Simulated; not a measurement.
# B8Os6Sc2, PBE: a self-consistent calculation at fixed positions

Program: an electronic-structure code (development build), plane waves with its own PAW datasets. The cell is strained, with displaced atoms. It was generated, and needn't be a real material.

## Input

Lengths are in Å, energies in eV and positions fractional. Keys for the starting density, mixing and convergence are left out.

```yaml
crystal:
  lattice:
    - [2.994395, -0.000211, 0.00093]
    - [1.49762, -5.989033, 0.000564]
    - [-0.003096, 0.000164, -9.967418]
  atoms:
    - { symbol: B, position: [0.583525, 0.712407, 0.757566] }
    - { symbol: B, position: [0.401887, 0.306643, 0.235987] }
    - { symbol: Os, position: [0.271544, 0.600506, 0.394086] }
    - { symbol: Os, position: [0.814407, 0.399345, 0.876162] }
    - { symbol: Os, position: [0.69326, 0.433544, 0.610516] }
    - { symbol: Os, position: [0.223631, 0.574801, 0.108354] }
    - { symbol: B, position: [0.396194, 0.265824, 0.761768] }
    - { symbol: B, position: [0.616571, 0.756099, 0.254797] }
    - { symbol: Sc, position: [0.465801, 0.016084, 0.995872] }
    - { symbol: Sc, position: [0.517382, 0.985272, 0.476347] }
    - { symbol: B, position: [0.119696, 0.713251, 0.896795] }
    - { symbol: B, position: [0.810639, 0.275107, 0.398484] }
    - { symbol: B, position: [0.902088, 0.298192, 0.096391] }
    - { symbol: B, position: [0.149327, 0.684208, 0.596597] }
    - { symbol: Os, position: [0.02626, 0.000316, 0.765207] }
    - { symbol: Os, position: [0.013802, 0.015508, 0.226068] }
kpoints:
  mp_grid: { grid: [6, 3, 2], shift: [0.5, 0.5, 0.0] }
magnetization:
  spin_polarized: false
scf:
  occupations: { method: fermi_dirac }
  lower_state_search: "off"
hamiltonian:
  pseudopotentials: { kind: paw }
  xc: pbe
basis:
  ecutwfc: 420
```

## Result

- Free energy: -73829.4108 eV per cell, -4614.3382 eV per atom (its zero depends on the PAW datasets)
- Energy extrapolated to zero smearing: -73829.3472 eV per cell
- Valence electrons: 142
- k-points at the start of the run: 18
- Spin: not polarised

Electrons near each atom are the smooth valence density's integral over a sphere (radii in Å: B 1.15, Os 1.40, Sc 1.40). The spheres may overlap, only waves up to 11 Å⁻¹ are summed, and the values aren't ionic charges.

| Atom | Electrons |
|---|---|
| B 1 | 3.09 |
| B 2 | 3.13 |
| Os 3 | 15.23 |
| Os 4 | 15.40 |
| Os 5 | 15.34 |
| Os 6 | 15.17 |
| B 7 | 3.56 |
| B 8 | 3.23 |
| Sc 9 | 9.98 |
| Sc 10 | 9.76 |
| B 11 | 2.99 |
| B 12 | 2.87 |
| B 13 | 3.23 |
| B 14 | 3.27 |
| Os 15 | 15.30 |
| Os 16 | 15.35 |

Long-wave Fourier components of the smooth valence density, as its integral over the cell times exp(-iG·r), in electrons:

| h k l | d, Å | Re | Im |
|---|---|---|---|
| 0 0 1 | 9.967 | 3.33 | 0.32 |
| 0 1 0 | 5.989 | -5.16 | -0.84 |
| 0 1 -1 | 5.134 | -7.05 | -2.68 |
| 0 1 1 | 5.133 | 15.4 | -7.49 |
| 0 0 2 | 4.984 | -5.66 | 2.15 |
| 0 1 -2 | 3.831 | -12.2 | -1.62 |
| 0 1 2 | 3.831 | -12.5 | 6.61 |
| 0 0 3 | 3.322 | -9.89 | -5.18 |
| 0 2 0 | 2.994 | 37.9 | -2.29 |
| 0 1 -3 | 2.905 | -15.1 | 3.35 |
| 0 1 3 | 2.905 | 7.34 | 0.14 |
| 1 1 0 | 2.905 | 22.7 | -3.33 |
| 1 0 0 | 2.905 | 5.02 | -3.99 |
| 0 2 -1 | 2.868 | 19.2 | -0.05 |

This state isn't known to be the ground state.
